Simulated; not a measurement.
# InNHo3, a composed functional: a self-consistent calculation at fixed positions

Program: an electronic-structure code (development build), plane waves with its own PAW datasets. The cell is strained, with displaced atoms. It was generated, and needn't be a real material.

## Input

Lengths are in Å, energies in eV and positions fractional. Keys for the starting density, mixing and convergence are left out.

```yaml
crystal:
  lattice:
    - [4.726464, -0.018021, 0.054226]
    - [-0.018021, 4.76726, -0.001696]
    - [0.054226, -0.001696, 4.838487]
  atoms:
    - { symbol: In, position: [0.00283, 0.023066, 0.956602] }
    - { symbol: "N", position: [0.542253, 0.495122, 0.511761] }
    - { symbol: Ho, position: [0.45578, 0.494759, 0.005292] }
    - { symbol: Ho, position: [0.973237, 0.478193, 0.512283] }
    - { symbol: Ho, position: [0.464035, 0.973226, 0.512679] }
kpoints:
  mp_grid: { grid: [4, 4, 4], shift: [0.5, 0.5, 0.0] }
magnetization:
  spin_polarized: false
scf:
  occupations: { method: gaussian, width: 0.0381 }
  lower_state_search: "off"
hamiltonian:
  pseudopotentials: { kind: paw }
  xc: { exchange: { rpbe: 0.42, pbe: 0.58 }, correlation: vwn5 }
basis:
  ecutwfc: 420
```

## Result

- Free energy: -40252.2110 eV per cell, -8050.4422 eV per atom (its zero depends on the PAW datasets)
- Energy extrapolated to zero smearing: -40252.1886 eV per cell
- Valence electrons: 81
- k-points at the start of the run: 32
- Spin: not polarised

Electrons near each atom are the smooth valence density's integral over a sphere (radii in Å: In 1.40, N 1.02, Ho 1.40). The spheres may overlap, only waves up to 11 Å⁻¹ are summed, and the values aren't ionic charges.

| Atom | Electrons |
|---|---|
| In 1 | 11.66 |
| N 2 | 4.97 |
| Ho 3 | 19.07 |
| Ho 4 | 19.28 |
| Ho 5 | 19.11 |

Long-wave Fourier components of the smooth valence density, as the integral over the cell of the density times exp(-iG·r), in electrons:

| h k l | d, Å | Re | Im |
|---|---|---|---|
| 0 0 1 | 4.838 | -11.6 | 5.31 |
| 0 1 0 | 4.767 | -11.5 | -1.67 |
| 1 0 0 | 4.726 | -10.2 | -4.68 |
| 1 0 1 | 3.419 | -2.53 | -1.94 |
| 0 1 -1 | 3.397 | -2.98 | -4.49 |
| 0 1 1 | 3.394 | -2.42 | 0.48 |
| 1 -1 0 | 3.369 | -3.05 | 2.17 |
| 1 1 0 | 3.343 | -1.54 | -7.81 |
| 1 0 -1 | 3.343 | -2.39 | -6.77 |
| 1 -1 1 | 2.786 | 41.8 | 5.79 |
| 1 1 1 | 2.771 | 40.9 | 12.2 |
| 1 -1 -1 | 2.743 | 41.3 | 6.35 |
| 1 1 -1 | 2.731 | 38.2 | 12.5 |
| 0 0 2 | 2.419 | 42.3 | -1.68 |

This state isn't known to be the ground state. Spin polarisation was switched off, and a magnetic state may lie much lower.
